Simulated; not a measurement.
# Ca4Cd2As4, PBE: a self-consistent calculation at fixed positions

Program: an electronic-structure code (development build), plane waves with its own PAW datasets. The cell is a known structure type with other elements put in, at an estimated volume. It was generated, and needn't be a real material.

## Input

Lengths are in Å, energies in eV and positions fractional. Keys for the starting density, mixing and convergence are left out.

```yaml
crystal:
  lattice:
    - [4.257547, 0.0, 0.0]
    - [2.128773, -8.157616, 0.0]
    - [0.0, 0.0, -7.149452]
  atoms:
    - { symbol: Ca, position: [0.2991, 0.4018, 0.42792] }
    - { symbol: Ca, position: [0.7009, 0.5982, 0.92792] }
    - { symbol: Ca, position: [0.46511, 0.06978, 0.76894] }
    - { symbol: Ca, position: [0.53489, 0.93022, 0.26894] }
    - { symbol: Cd, position: [0.09901, 0.80198, 0.60833] }
    - { symbol: Cd, position: [0.90099, 0.19802, 0.10833] }
    - { symbol: As, position: [0.06242, 0.87516, 0.97878] }
    - { symbol: As, position: [0.93758, 0.12484, 0.47878] }
    - { symbol: As, position: [0.32034, 0.35932, 0.0047] }
    - { symbol: As, position: [0.67966, 0.64068, 0.5047] }
kpoints:
  mp_grid: { grid: [5, 3, 3], shift: [0.5, 0.5, 0.0] }
magnetization:
  spin_polarized: false
scf:
  occupations: { method: fermi_dirac }
  lower_state_search: "off"
hamiltonian:
  pseudopotentials: { kind: paw }
  xc: pbe
basis:
  ecutwfc: 420
```

## Result

- Free energy: -43210.2209 eV per cell, -4321.0221 eV per atom (its zero depends on the PAW datasets)
- Energy extrapolated to zero smearing: -43210.2208 eV per cell
- Valence electrons: 140
- k-points at the start of the run: 16
- Spin: not polarised

Electrons near each atom are the smooth valence density's integral over a sphere (radii in Å: Ca 1.40, Cd 1.40, As 1.40). The spheres may overlap, only waves up to 11 Å⁻¹ are summed, and the values aren't ionic charges.

| Atom | Electrons |
|---|---|
| Ca 1 | 8.41 |
| Ca 2 | 8.41 |
| Ca 3 | 8.49 |
| Ca 4 | 8.49 |
| Cd 5 | 18.88 |
| Cd 6 | 18.88 |
| As 7 | 14.15 |
| As 8 | 14.15 |
| As 9 | 14.20 |
| As 10 | 14.20 |

Long-wave Fourier components of the smooth valence density, as the integral over the cell of the density times exp(-iG·r), in electrons:

| h k l | d, Å | Re | Im |
|---|---|---|---|
| 0 1 0 | 8.158 | 15.8 | 0.00 |
| 0 1 1 | 5.377 | -21.1 | -20.0 |
| 0 1 -1 | 5.377 | 21.1 | -20.0 |
| 1 1 0 | 4.120 | 19.9 | 0.00 |
| 1 0 0 | 4.120 | 19.9 | 0.00 |
| 0 2 0 | 4.079 | -16.3 | 0.00 |
| 0 0 2 | 3.575 | 45.8 | -11.5 |
| 1 1 1 | 3.569 | -8.85 | 4.84 |
| 1 1 -1 | 3.569 | 8.85 | 4.84 |
| 1 0 1 | 3.569 | 8.85 | -4.84 |
| 1 0 -1 | 3.569 | -8.85 | -4.84 |
| 0 2 1 | 3.543 | 1.28 | 18.3 |
| 0 2 -1 | 3.543 | -1.28 | 18.3 |
| 1 -1 0 | 3.352 | 21.0 | 0.00 |

This state isn't known to be the ground state.
